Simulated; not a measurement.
# Tm2S2C, r2SCAN +U: a self-consistent calculation at fixed positions

Program: an electronic-structure code (development build), plane waves with its own PAW datasets. The cell is a known structure type with other elements put in, at an estimated volume. It was generated, and needn't be a real material.

## Input

Lengths are in Å, energies in eV and positions fractional. Keys for the starting density, mixing and convergence are left out.

```yaml
crystal:
  lattice:
    - [1.724586, 2.987064, 0.0]
    - [-1.724586, 2.987064, 0.0]
    - [0.0, -1.991376, 8.942491]
  atoms:
    - { symbol: Tm, position: [0.374, 0.374, 0.122] }
    - { symbol: Tm, position: [0.626, 0.626, 0.878] }
    - { symbol: S, position: [0.23, 0.23, 0.69] }
    - { symbol: S, position: [0.77, 0.77, 0.31] }
    - { symbol: C, position: [0.0, 0.0, 0.0] }
kpoints:
  mp_grid: { grid: [6, 6, 2], shift: [0.5, 0.5, 0.5] }
magnetization:
  spin_polarized: false
scf:
  occupations: { method: fermi_dirac, width: 0.0207 }
hamiltonian:
  pseudopotentials: { kind: paw }
  xc: r2scan
  hubbard:
    projectors: all-electron-ortho-atomic
    sites: [{ species: Tm, l: f, u_eff: 4.43 }]
basis:
  ecutwfc: 500
```

## Result

- Free energy: -27905.2122 eV per cell, -5581.0424 eV per atom (its zero depends on the PAW datasets)
- Energy extrapolated to zero smearing: -27905.2072 eV per cell
- Valence electrons: 62
- k-points at the start of the run: 21
- Spin: not polarised

Electrons near each atom are the smooth valence density's integral over a sphere (radii in Å: Tm 1.40, S 1.32, C 1.06). The spheres may overlap, only waves up to 11 Å⁻¹ are summed, and the values aren't ionic charges.

| Atom | Electrons |
|---|---|
| Tm 1 | 21.29 |
| Tm 2 | 21.29 |
| S 3 | 5.27 |
| S 4 | 5.27 |
| C 5 | 4.04 |

Eigenvalues of the Hubbard occupation matrices (for one spin):

- Tm 1 4f: 0.14 0.99 0.99 1.00 1.00 1.00 1.00
- Tm 2 4f: 0.14 0.99 0.99 1.00 1.00 1.00 1.00

Long-wave Fourier components of the smooth valence density, as its integral over the cell times exp(-iG·r), in electrons:

| h k l | d, Å | Re | Im |
|---|---|---|---|
| 0 0 1 | 8.943 | 31.0 | 0.00 |
| 0 0 2 | 4.471 | -1.31 | 0.00 |
| 0 0 3 | 2.981 | -13.8 | 0.00 |
| 0 1 0 | 2.969 | -18.8 | 0.00 |
| 1 0 0 | 2.969 | -18.8 | 0.00 |
| 1 1 -1 | 2.969 | -18.8 | 0.00 |
| 0 1 -1 | 2.916 | -2.77 | 0.00 |
| 1 0 -1 | 2.916 | -2.77 | 0.00 |
| 1 1 0 | 2.916 | -2.77 | 0.00 |
| 0 1 1 | 2.729 | -23.5 | 0.00 |
| 1 0 1 | 2.729 | -23.5 | 0.00 |
| 1 1 -2 | 2.729 | -23.4 | 0.00 |
| 0 1 -2 | 2.610 | 24.0 | 0.00 |
| 1 0 -2 | 2.610 | 24.0 | 0.00 |

This state isn't known to be the ground state.
